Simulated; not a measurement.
# Ba2NH, a composed functional: a self-consistent calculation at fixed positions

Program: an electronic-structure code (development build), plane waves with its own PAW datasets. The cell is a crystal's, with a point defect. It was generated, and needn't be a real material.

## Input

Lengths are in Å, energies in eV and positions fractional. Keys for the starting density, mixing and convergence are left out.

```yaml
crystal:
  lattice:
    - [4.158777, 0.012474, -0.03128]
    - [-2.068586, 3.546093, -0.003873]
    - [-0.060276, -2.406447, 6.899606]
  atoms:
    - { symbol: Ba, position: [0.527124, 0.028067, 0.517087] }
    - { symbol: "N", position: [0.176552, 0.435309, 0.71547] }
    - { symbol: Ba, position: [0.77002, 0.547658, 0.295212] }
    - { symbol: H, position: [0.971691, 0.000918, 0.017127] }
kpoints:
  mp_grid: { grid: [5, 5, 3], shift: [0.5, 0.0, 0.0] }
magnetization:
  spin_polarized: false
scf:
  occupations: { method: methfessel_paxton, width: 0.0726 }
  lower_state_search: "off"
hamiltonian:
  pseudopotentials: { kind: paw }
  xc: { exchange: { b88: 0.59, rpw86: 0.41 }, correlation: pbesol }
basis:
  ecutwfc: 420
```

## Result

- Free energy: -12392.1923 eV per cell, -3098.0481 eV per atom (its zero depends on the PAW datasets)
- Energy extrapolated to zero smearing: -12392.1922 eV per cell
- Valence electrons: 26
- k-points at the start of the run: 38
- Spin: not polarised

Electrons near each atom are the smooth valence density's integral over a sphere (radii in Å: Ba 1.40, N 1.02, H 0.66). The spheres may overlap, only waves up to 11 Å⁻¹ are summed, and the values aren't ionic charges.

| Atom | Electrons |
|---|---|
| Ba 1 | 7.74 |
| N 2 | 4.38 |
| Ba 3 | 7.63 |
| H 4 | 0.53 |

Long-wave Fourier components of the smooth valence density, as its integral over the cell times exp(-iG·r), in electrons:

| h k l | d, Å | Re | Im |
|---|---|---|---|
| 0 0 1 | 6.886 | -10.1 | -2.02 |
| 1 0 0 | 3.534 | -1.19 | 1.82 |
| 1 -1 0 | 3.531 | -2.99 | -0.32 |
| 0 1 -1 | 3.507 | -4.29 | -0.16 |
| 0 0 2 | 3.443 | -1.90 | -0.19 |
| 1 0 -1 | 3.418 | -2.78 | -1.60 |
| 1 -1 1 | 3.374 | -2.68 | -0.91 |
| 0 1 0 | 3.348 | -2.37 | -0.98 |
| 1 -1 -1 | 2.952 | 10.3 | 1.51 |
| 0 1 -2 | 2.942 | 10.6 | 1.06 |
| 1 0 1 | 2.927 | 9.36 | -0.06 |
| 1 0 -2 | 2.739 | -1.07 | 0.79 |
| 1 -1 2 | 2.695 | 0.48 | 0.30 |
| 0 1 1 | 2.679 | 1.29 | 0.40 |

This state isn't known to be the ground state.
